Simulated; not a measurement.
# Si2Co2Dy, r2SCAN: a self-consistent calculation at fixed positions

Program: an electronic-structure code (development build), plane waves with its own PAW datasets. The cell is strained, with displaced atoms. It was generated, and needn't be a real material.

## Input

Lengths are in Å, energies in eV and positions fractional. Keys for the starting density, mixing and convergence are left out.

```yaml
crystal:
  lattice:
    - [0.08523, 3.748079, -0.055124]
    - [3.784869, 0.08523, -0.025911]
    - [1.967557, 1.985812, -4.772515]
  atoms:
    - { symbol: Si, position: [0.408849, 0.428639, 0.185905] }
    - { symbol: Si, position: [0.595896, 0.587848, 0.800643] }
    - { symbol: Co, position: [0.718288, 0.281317, 0.466936] }
    - { symbol: Co, position: [0.332972, 0.77332, 0.488163] }
    - { symbol: Dy, position: [0.005107, 0.064348, 0.960519] }
kpoints:
  mp_grid: { grid: [5, 5, 4], shift: [0.0, 0.0, 0.5] }
magnetization:
  spin_polarized: false
scf:
  occupations: { method: fermi_dirac, width: 0.1478 }
  lower_state_search: standard
hamiltonian:
  pseudopotentials: { kind: paw }
  xc: r2scan
basis:
  ecutwfc: 500
```

## Result

- Free energy: -22154.0979 eV per cell, -4430.8196 eV per atom (its zero depends on the PAW datasets)
- Energy extrapolated to zero smearing: -22153.7880 eV per cell
- Valence electrons: 62
- k-points at the start of the run: 50
- Spin: not polarised

Electrons near each atom are the smooth valence density's integral over a sphere (radii in Å: Si 1.40, Co 1.39, Dy 1.40). The spheres may overlap, only waves up to 11 Å⁻¹ are summed, and the values aren't ionic charges.

| Atom | Electrons |
|---|---|
| Si 1 | 4.46 |
| Si 2 | 4.50 |
| Co 3 | 17.16 |
| Co 4 | 17.16 |
| Dy 5 | 18.17 |

Long-wave Fourier components of the smooth valence density, as its integral over the cell times exp(-iG·r), in electrons:

| h k l | d, Å | Re | Im |
|---|---|---|---|
| 0 0 1 | 4.730 | -12.1 | -0.14 |
| 0 1 1 | 3.527 | 10.2 | -2.16 |
| 1 0 1 | 3.516 | 22.3 | 2.72 |
| 0 1 0 | 3.496 | 9.27 | -5.26 |
| 1 0 0 | 3.447 | 1.75 | 1.14 |
| 1 1 1 | 2.723 | -8.46 | 1.98 |
| 1 -1 0 | 2.603 | -9.73 | 3.89 |
| 1 0 2 | 2.447 | -0.90 | 3.50 |
| 0 1 2 | 2.437 | 13.2 | 1.25 |
| 0 1 -1 | 2.407 | 10.3 | -7.00 |
| 1 1 2 | 2.391 | 30.2 | -0.37 |
| 1 0 -1 | 2.378 | 16.1 | -4.73 |
| 0 0 2 | 2.365 | 29.3 | 10.9 |
| 1 1 0 | 2.329 | 28.9 | -11.0 |

This state isn't known to be the ground state.
